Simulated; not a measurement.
# Pd4Si4Gd2, r2SCAN: a self-consistent calculation at fixed positions

Program: an electronic-structure code (development build), plane waves with its own PAW datasets. The cell is a known structure type with other elements put in, then strained and with its atoms displaced. It was generated, and needn't be a real material.

## Input

Lengths are in Å, energies in eV and positions fractional. Keys for the starting density, mixing and convergence are left out.

```yaml
crystal:
  lattice:
    - [4.163728, 0.018507, 0.067798]
    - [0.018507, 4.071173, -0.049431]
    - [0.159049, -0.115962, 9.506654]
  atoms:
    - { symbol: Pd, position: [0.918021, 0.003916, 0.994955] }
    - { symbol: Pd, position: [0.539565, 0.446401, 0.02048] }
    - { symbol: Si, position: [0.004335, 0.987416, 0.477214] }
    - { symbol: Si, position: [0.500058, 0.491946, 0.503543] }
    - { symbol: Pd, position: [0.004228, 0.469293, 0.372439] }
    - { symbol: Pd, position: [0.533444, 0.992872, 0.606811] }
    - { symbol: Si, position: [0.966093, 0.453563, 0.117859] }
    - { symbol: Si, position: [0.463608, 0.012434, 0.859802] }
    - { symbol: Gd, position: [0.028933, 0.524723, 0.739227] }
    - { symbol: Gd, position: [0.577388, 0.004471, 0.280667] }
kpoints:
  mp_grid: { grid: [4, 5, 2], shift: [0.5, 0.5, 0.0] }
magnetization:
  spin_polarized: false
scf:
  occupations: { method: methfessel_paxton, width: 0.2074 }
hamiltonian:
  pseudopotentials: { kind: paw }
  xc: r2scan
basis:
  ecutwfc: 500
```

## Result

- Free energy: -49180.3858 eV per cell, -4918.0386 eV per atom (its zero depends on the PAW datasets)
- Energy extrapolated to zero smearing: -49180.4086 eV per cell
- Valence electrons: 124
- k-points at the start of the run: 20
- Spin: not polarised

Electrons near each atom are the smooth valence density's integral over a sphere (radii in Å: Pd 1.40, Si 1.40, Gd 1.40). The spheres may overlap, only waves up to 11 Å⁻¹ are summed, and the values aren't ionic charges.

| Atom | Electrons |
|---|---|
| Pd 1 | 17.90 |
| Pd 2 | 17.94 |
| Si 3 | 4.14 |
| Si 4 | 4.04 |
| Pd 5 | 18.02 |
| Pd 6 | 17.99 |
| Si 7 | 4.50 |
| Si 8 | 3.75 |
| Gd 9 | 15.90 |
| Gd 10 | 16.08 |

Long-wave Fourier components of the smooth valence density, as the integral over the cell of the density times exp(-iG·r), in electrons:

| h k l | d, Å | Re | Im |
|---|---|---|---|
| 0 0 1 | 9.501 | 2.27 | -3.14 |
| 0 0 2 | 4.750 | 9.78 | 1.50 |
| 1 0 0 | 4.162 | 0.17 | 16.9 |
| 0 1 0 | 4.070 | 1.31 | -6.14 |
| 1 0 1 | 3.860 | 8.17 | 11.5 |
| 0 1 -1 | 3.775 | 3.17 | -1.83 |
| 1 0 -1 | 3.767 | -5.59 | 2.85 |
| 0 1 1 | 3.708 | -7.44 | -6.22 |
| 1 0 2 | 3.183 | -3.83 | 27.1 |
| 0 0 3 | 3.167 | 41.6 | -3.10 |
| 0 1 -2 | 3.129 | 2.45 | 6.14 |
| 1 0 -2 | 3.080 | -6.73 | -13.3 |
| 0 1 2 | 3.054 | 6.15 | -16.6 |
| 1 1 0 | 2.924 | -19.4 | 14.3 |

This state isn't known to be the ground state. Spin polarisation was switched off, and a magnetic state may lie much lower.
